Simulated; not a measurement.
# Re6Ga6Sc, r2SCAN: a self-consistent calculation at fixed positions

Program: an electronic-structure code (development build), plane waves with its own PAW datasets. The cell is a known structure type with other elements put in, then strained and with its atoms displaced. It was generated, and needn't be a real material.

## Input

Lengths are in Å, energies in eV and positions fractional. Keys for the starting density, mixing and convergence are left out.

```yaml
crystal:
  lattice:
    - [0.01194, 0.012968, 5.233605]
    - [4.361321, -4.458558, 2.615702]
    - [4.413768, 4.521585, -2.595604]
  atoms:
    - { symbol: Re, position: [0.489423, 0.764442, 0.78571] }
    - { symbol: Re, position: [0.517452, 0.241691, 0.24817] }
    - { symbol: Ga, position: [0.347132, 0.19018, 0.830418] }
    - { symbol: Ga, position: [0.685153, 0.840354, 0.191602] }
    - { symbol: Ga, position: [0.972573, 0.313189, 0.339984] }
    - { symbol: Ga, position: [0.017985, 0.704775, 0.667265] }
    - { symbol: Sc, position: [0.965918, 0.972861, 0.997802] }
    - { symbol: Ga, position: [0.308706, 0.705616, 0.327917] }
    - { symbol: Ga, position: [0.605916, 0.353322, 0.640419] }
    - { symbol: Re, position: [0.473108, 0.982769, 0.503006] }
    - { symbol: Re, position: [0.977953, 0.035125, 0.52556] }
    - { symbol: Re, position: [0.516241, 0.49022, 0.028952] }
    - { symbol: Re, position: [0.995417, 0.519436, 0.978867] }
kpoints:
  mp_grid: { grid: [4, 3, 3], shift: [0.5, 0.5, 0.0] }
magnetization:
  spin_polarized: false
scf:
  occupations: { method: fermi_dirac }
  lower_state_search: "off"
hamiltonian:
  pseudopotentials: { kind: paw }
  xc: r2scan
basis:
  ecutwfc: 500
```

## Result

- Free energy: -90164.8590 eV per cell, -6935.7584 eV per atom (its zero depends on the PAW datasets)
- Energy extrapolated to zero smearing: -90164.7305 eV per cell
- Valence electrons: 179
- k-points at the start of the run: 18
- Spin: not polarised

Electrons near each atom are the smooth valence density's integral over a sphere (radii in Å: Re 1.40, Ga 1.40, Sc 1.40). The spheres may overlap, only waves up to 11 Å⁻¹ are summed, and the values aren't ionic charges.

| Atom | Electrons |
|---|---|
| Re 1 | 14.02 |
| Re 2 | 14.09 |
| Ga 3 | 12.54 |
| Ga 4 | 12.49 |
| Ga 5 | 12.47 |
| Ga 6 | 12.47 |
| Sc 7 | 9.52 |
| Ga 8 | 12.48 |
| Ga 9 | 12.33 |
| Re 10 | 14.05 |
| Re 11 | 14.15 |
| Re 12 | 14.07 |
| Re 13 | 13.87 |

Long-wave Fourier components of the smooth valence density, as its integral over the cell times exp(-iG·r), in electrons:

| h k l | d, Å | Re | Im |
|---|---|---|---|
| 0 0 1 | 6.325 | -2.94 | -0.20 |
| 0 1 0 | 6.236 | 3.33 | 2.27 |
| 1 0 0 | 4.533 | -16.0 | 1.73 |
| 1 1 -1 | 4.514 | -11.8 | 9.32 |
| 1 1 0 | 4.504 | 4.26 | 5.78 |
| 0 1 -1 | 4.496 | -16.2 | 5.30 |
| 1 0 -1 | 4.486 | -10.2 | 1.51 |
| 0 1 1 | 4.387 | -28.8 | 4.40 |
| 1 0 1 | 3.200 | 3.72 | 2.82 |
| 1 1 -2 | 3.181 | -9.85 | 6.95 |
| 1 -1 0 | 3.171 | -2.67 | -4.44 |
| 1 1 1 | 3.170 | -11.9 | 2.78 |
| 1 2 -1 | 3.164 | 5.92 | 3.11 |
| 0 0 2 | 3.163 | -4.17 | 0.54 |

This state isn't known to be the ground state.
